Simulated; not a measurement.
# La4Si7Co8, r2SCAN: a self-consistent calculation at fixed positions

Program: an electronic-structure code (development build), plane waves with its own PAW datasets. The cell is a crystal's, with a point defect. It was generated, and needn't be a real material.

## Input

Lengths are in Å, energies in eV and positions fractional. Keys for the starting density, mixing and convergence are left out.

```yaml
crystal:
  lattice:
    - [2.042025, 6.180202, 5.153117]
    - [8.253062, -0.007726, -0.024627]
    - [2.07678, 2.063254, -5.170782]
  atoms:
    - { symbol: La, position: [0.993144, 0.975061, 0.011294] }
    - { symbol: La, position: [0.984979, 0.503518, 0.990215] }
    - { symbol: La, position: [0.487094, 0.270103, 0.465875] }
    - { symbol: La, position: [0.49335, 0.737864, 0.518029] }
    - { symbol: Si, position: [0.168456, 0.626282, 0.410839] }
    - { symbol: Si, position: [0.705346, 0.333564, 0.983195] }
    - { symbol: Si, position: [0.728298, 0.82881, 0.958076] }
    - { symbol: Si, position: [0.282095, 0.155773, 0.063767] }
    - { symbol: Si, position: [0.292156, 0.66778, 0.067991] }
    - { symbol: Si, position: [0.816432, 0.395773, 0.525705] }
    - { symbol: Si, position: [0.819013, 0.922626, 0.563178] }
    - { symbol: Co, position: [0.372889, 0.43698, 0.839362] }
    - { symbol: Co, position: [0.374628, 0.957324, 0.895553] }
    - { symbol: Co, position: [0.897122, 0.200651, 0.369343] }
    - { symbol: Co, position: [0.871701, 0.677301, 0.349674] }
    - { symbol: Co, position: [0.098891, 0.320791, 0.62631] }
    - { symbol: Co, position: [0.121065, 0.782204, 0.690908] }
    - { symbol: Co, position: [0.590891, 0.060764, 0.068163] }
    - { symbol: Co, position: [0.651303, 0.575815, 0.181801] }
kpoints:
  mp_grid: { grid: [3, 3, 4], shift: [0.0, 0.5, 0.0] }
magnetization:
  spin_polarized: false
scf:
  occupations: { method: fermi_dirac, width: 0.0453 }
  lower_state_search: "off"
hamiltonian:
  pseudopotentials: { kind: paw }
  xc: r2scan
basis:
  ecutwfc: 500
```

## Result

- Free energy: -70586.9169 eV per cell, -3715.1009 eV per atom (its zero depends on the PAW datasets)
- Energy extrapolated to zero smearing: -70586.8616 eV per cell
- Valence electrons: 208
- k-points at the start of the run: 19
- Spin: not polarised

Electrons near each atom are the smooth valence density's integral over a sphere (radii in Å: La 1.40, Si 1.40, Co 1.39). The spheres may overlap, only waves up to 11 Å⁻¹ are summed, and the values aren't ionic charges.

| Atom | Electrons |
|---|---|
| La 1 | 8.33 |
| La 2 | 8.27 |
| La 3 | 8.15 |
| La 4 | 8.16 |
| Si 5 | 3.63 |
| Si 6 | 3.43 |
| Si 7 | 3.82 |
| Si 8 | 3.43 |
| Si 9 | 3.67 |
| Si 10 | 4.19 |
| Si 11 | 3.37 |
| Co 12 | 16.50 |
| Co 13 | 16.55 |
| Co 14 | 16.82 |
| Co 15 | 17.02 |
| Co 16 | 16.66 |
| Co 17 | 16.84 |
| Co 18 | 16.62 |
| Co 19 | 17.00 |

Long-wave Fourier components of the smooth valence density, as its integral over the cell times exp(-iG·r), in electrons:

| h k l | d, Å | Re | Im |
|---|---|---|---|
| 1 0 0 | 7.656 | 4.84 | 2.99 |
| 0 1 0 | 7.265 | -8.37 | 3.51 |
| 1 1 0 | 6.485 | -8.96 | -0.65 |
| 0 1 1 | 5.518 | 20.1 | 8.79 |
| 0 0 1 | 5.288 | 8.02 | 1.62 |
| 1 0 -1 | 5.163 | -89.2 | -5.22 |
| 1 -1 -1 | 4.621 | -0.86 | -5.66 |
| 1 -1 0 | 4.553 | -6.19 | -4.41 |
| 1 1 1 | 4.345 | -21.8 | 11.2 |
| 2 1 0 | 3.993 | 14.9 | -9.40 |
| 1 1 -1 | 3.890 | 7.90 | 1.34 |
| 0 2 1 | 3.840 | 9.76 | 1.77 |
| 1 0 1 | 3.831 | 20.0 | -3.93 |
| 2 0 0 | 3.828 | 21.6 | 6.52 |

This state isn't known to be the ground state.
